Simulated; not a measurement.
# Yb2Tl2, PBE: a self-consistent calculation at fixed positions

Program: an electronic-structure code (development build), plane waves with its own PAW datasets. The cell matches entry 1527557 of the Crystallography Open Database, at 1.032 times its volume per atom.

## Input

Lengths are in Å, energies in eV and positions fractional. Keys for the starting density, mixing and convergence are left out.

```yaml
crystal:
  lattice:
    - [3.86694691, 3.86694691, 0.0]
    - [3.86694691, -3.86694691, 0.0]
    - [0.0, 0.0, 3.86694691]
  atoms:
    - { symbol: Yb, position: [0.0, 0.5, 0.5] }
    - { symbol: Yb, position: [0.5, 0.0, 0.5] }
    - { symbol: Tl, position: [0.0, 0.0, 0.0] }
    - { symbol: Tl, position: [0.5, 0.5, 0.0] }
kpoints:
  mp_grid: { grid: [4, 4, 5], shift: [0.5, 0.5, 0.5] }
magnetization:
  spin_polarized: true
scf:
  occupations: { method: fermi_dirac }
hamiltonian:
  pseudopotentials: { kind: paw }
  xc: pbe
basis:
  ecutwfc: 420
```

## Result

- Free energy: -50480.1009 eV per cell, -12620.0252 eV per atom (its zero depends on the PAW datasets)
- Energy extrapolated to zero smearing: -50480.0074 eV per cell
- Valence electrons: 74
- k-points at the start of the run: 9
- Spin: collinear, with every site's spin moment under 0.01 μB

Electrons near each atom are the smooth valence density's integral over a sphere (radii in Å: Yb 1.40, Tl 1.40). The spheres may overlap, only waves up to 11 Å⁻¹ are summed, and the values aren't ionic charges.

| Atom | Electrons |
|---|---|
| Yb 1 | 21.98 |
| Yb 2 | 21.98 |
| Tl 3 | 11.34 |
| Tl 4 | 11.34 |

Long-wave Fourier components of the smooth valence density, as its integral over the cell times exp(-iG·r), in electrons:

| h k l | d, Å | Re | Im |
|---|---|---|---|
| 0 0 1 | 3.867 | -19.8 | 0.00 |
| 1 1 0 | 3.867 | -19.8 | 0.00 |
| 1 -1 0 | 3.867 | -19.8 | 0.00 |
| 0 2 0 | 2.734 | 43.4 | 0.00 |
| 1 1 1 | 2.734 | 43.3 | 0.00 |
| 1 1 -1 | 2.734 | 43.3 | 0.00 |
| 1 -1 1 | 2.734 | 43.3 | 0.00 |
| 1 -1 -1 | 2.734 | 43.3 | 0.00 |
| 2 0 0 | 2.734 | 43.4 | 0.00 |
| 0 2 1 | 2.233 | -17.6 | 0.00 |
| 0 2 -1 | 2.233 | -17.6 | 0.00 |
| 2 0 1 | 2.233 | -17.6 | 0.00 |
| 2 0 -1 | 2.233 | -17.6 | 0.00 |
| 0 0 2 | 1.933 | 30.1 | 0.00 |

This state isn't known to be the ground state.
